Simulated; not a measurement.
# Ru4La2, PBE: a self-consistent calculation at fixed positions

Program: an electronic-structure code (development build), plane waves with its own PAW datasets. The cell is a known structure type with other elements put in, at an estimated volume. It was generated, and needn't be a real material.

## Input

Lengths are in Å, energies in eV and positions fractional. Keys for the starting density, mixing and convergence are left out.

```yaml
crystal:
  lattice:
    - [0.0, 3.799809, 3.799809]
    - [3.799809, 0.0, 3.799809]
    - [3.799809, 3.799809, 0.0]
  atoms:
    - { symbol: Ru, position: [0.625, 0.625, 0.625] }
    - { symbol: Ru, position: [0.125, 0.625, 0.625] }
    - { symbol: Ru, position: [0.625, 0.625, 0.125] }
    - { symbol: Ru, position: [0.625, 0.125, 0.625] }
    - { symbol: La, position: [0.0, 0.0, 0.0] }
    - { symbol: La, position: [0.25, 0.25, 0.25] }
kpoints:
  mp_grid: { grid: [4, 4, 4], shift: [0.0, 0.0, 0.0] }
magnetization:
  spin_polarized: false
scf:
  occupations: { method: fermi_dirac, width: 0.0722 }
  lower_state_search: "off"
hamiltonian:
  pseudopotentials: { kind: paw }
  xc: pbe
basis:
  ecutwfc: 420
```

## Result

- Free energy: -36015.3470 eV per cell, -6002.5578 eV per atom (its zero depends on the PAW datasets)
- Energy extrapolated to zero smearing: -36015.2672 eV per cell
- Valence electrons: 86
- k-points at the start of the run: 8
- Spin: not polarised

Electrons near each atom are the smooth valence density's integral over a sphere (radii in Å: Ru 1.40, La 1.40). The spheres may overlap, only waves up to 11 Å⁻¹ are summed, and the values aren't ionic charges.

| Atom | Electrons |
|---|---|
| Ru 1 | 15.27 |
| Ru 2 | 15.27 |
| Ru 3 | 15.27 |
| Ru 4 | 15.27 |
| La 5 | 8.45 |
| La 6 | 8.45 |

Long-wave Fourier components of the smooth valence density, as its integral over the cell times exp(-iG·r), in electrons:

| h k l | d, Å | Re | Im |
|---|---|---|---|
| 0 0 1 | 4.388 | -11.0 | 11.0 |
| 0 1 0 | 4.388 | -11.0 | 11.0 |
| 1 0 0 | 4.388 | -11.0 | 11.0 |
| 1 1 1 | 4.388 | -11.0 | -11.0 |
| 0 1 -1 | 2.687 | 6.34 | 0.00 |
| 1 0 -1 | 2.687 | 6.34 | 0.00 |
| 1 1 2 | 2.687 | 6.34 | 0.00 |
| 1 2 1 | 2.687 | 6.34 | 0.00 |
| 1 -1 0 | 2.687 | 6.34 | 0.00 |
| 2 1 1 | 2.687 | 6.34 | 0.00 |
| 0 1 2 | 2.291 | 12.3 | 12.3 |
| 0 2 1 | 2.291 | 12.3 | 12.3 |
| 1 0 2 | 2.291 | 12.3 | 12.3 |
| 1 1 -1 | 2.291 | 12.3 | -12.3 |

This state isn't known to be the ground state.
